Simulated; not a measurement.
# FeSe2, HSE06: a self-consistent calculation at fixed positions

Program: an electronic-structure code (development build), plane waves with its own PAW datasets. The cell is a known structure type with other elements put in, at an estimated volume. It was generated, and needn't be a real material.

## Input

Lengths are in Å, energies in eV and positions fractional. Keys for the starting density, mixing and convergence are left out.

```yaml
crystal:
  lattice:
    - [1.861006, 3.223353, 0.0]
    - [-1.861006, 3.223353, 0.0]
    - [0.0, 0.0, 6.068115]
  atoms:
    - { symbol: Fe, position: [0.0, 0.0, 0.0], spin: 4.0 }
    - { symbol: Se, position: [0.3333, 0.3334, 0.25] }
    - { symbol: Se, position: [0.6667, 0.6666, 0.75] }
kpoints:
  mp_grid: { grid: [3, 3, 2], shift: [0, 0, 0] }
magnetization:
  spin_polarized: true
scf:
  occupations: { method: fermi_dirac }
hamiltonian:
  pseudopotentials: { kind: paw }
  xc: hse06
basis:
  ecutwfc: 420
```

## Result

The hybrid ran on the mesh above. Its free energy and density were then corrected to a 6×6×3 mesh, by adding the change that a PBE run showed between the two meshes.

- Free energy: -15420.3842 eV per cell, -5140.1281 eV per atom (its zero depends on the PAW datasets)
- Valence electrons: 48
- k-points at the start of the run: 8
- Spin: collinear
- Total spin moment of the cell: about 2.3 μB

Electrons near each atom are the smooth valence density's integral over a sphere (radii in Å: Fe 1.40, Se 1.40). The spheres may overlap, only waves up to 11 Å⁻¹ are summed, and the values aren't ionic charges. The spin moments are the program's own, from other spheres that don't overlap.

| Atom | Electrons | Spin moment, μB |
|---|---|---|
| Fe 1 | 15.12 | 3.27 |
| Se 2 | 14.86 | -0.49 |
| Se 3 | 14.86 | -0.49 |

Long-wave Fourier components of the smooth valence density, as the integral over the cell of the density times exp(-iG·r), in electrons:

| h k l | d, Å | Re | Im |
|---|---|---|---|
| 0 0 1 | 6.068 | 14.4 | 0.00 |
| 0 1 0 | 3.223 | 0.40 | 0.00 |
| 1 1 0 | 3.223 | 0.37 | 0.00 |
| 1 0 0 | 3.223 | 0.37 | 0.00 |
| 0 0 2 | 3.034 | -10.4 | 0.00 |
| 0 1 1 | 2.847 | -7.12 | 0.00 |
| 0 1 -1 | 2.847 | 28.9 | 0.00 |
| 1 0 1 | 2.847 | -7.23 | 0.00 |
| 1 0 -1 | 2.847 | 29.0 | 0.00 |
| 1 1 1 | 2.847 | 29.0 | 0.00 |
| 1 1 -1 | 2.847 | -7.23 | 0.00 |
| 0 1 2 | 2.209 | 17.8 | 0.00 |
| 0 1 -2 | 2.209 | 17.6 | 0.00 |
| 1 0 2 | 2.209 | 17.6 | 0.00 |

This state isn't known to be the ground state. The atoms' spin moments are those before the correction to the finer mesh.
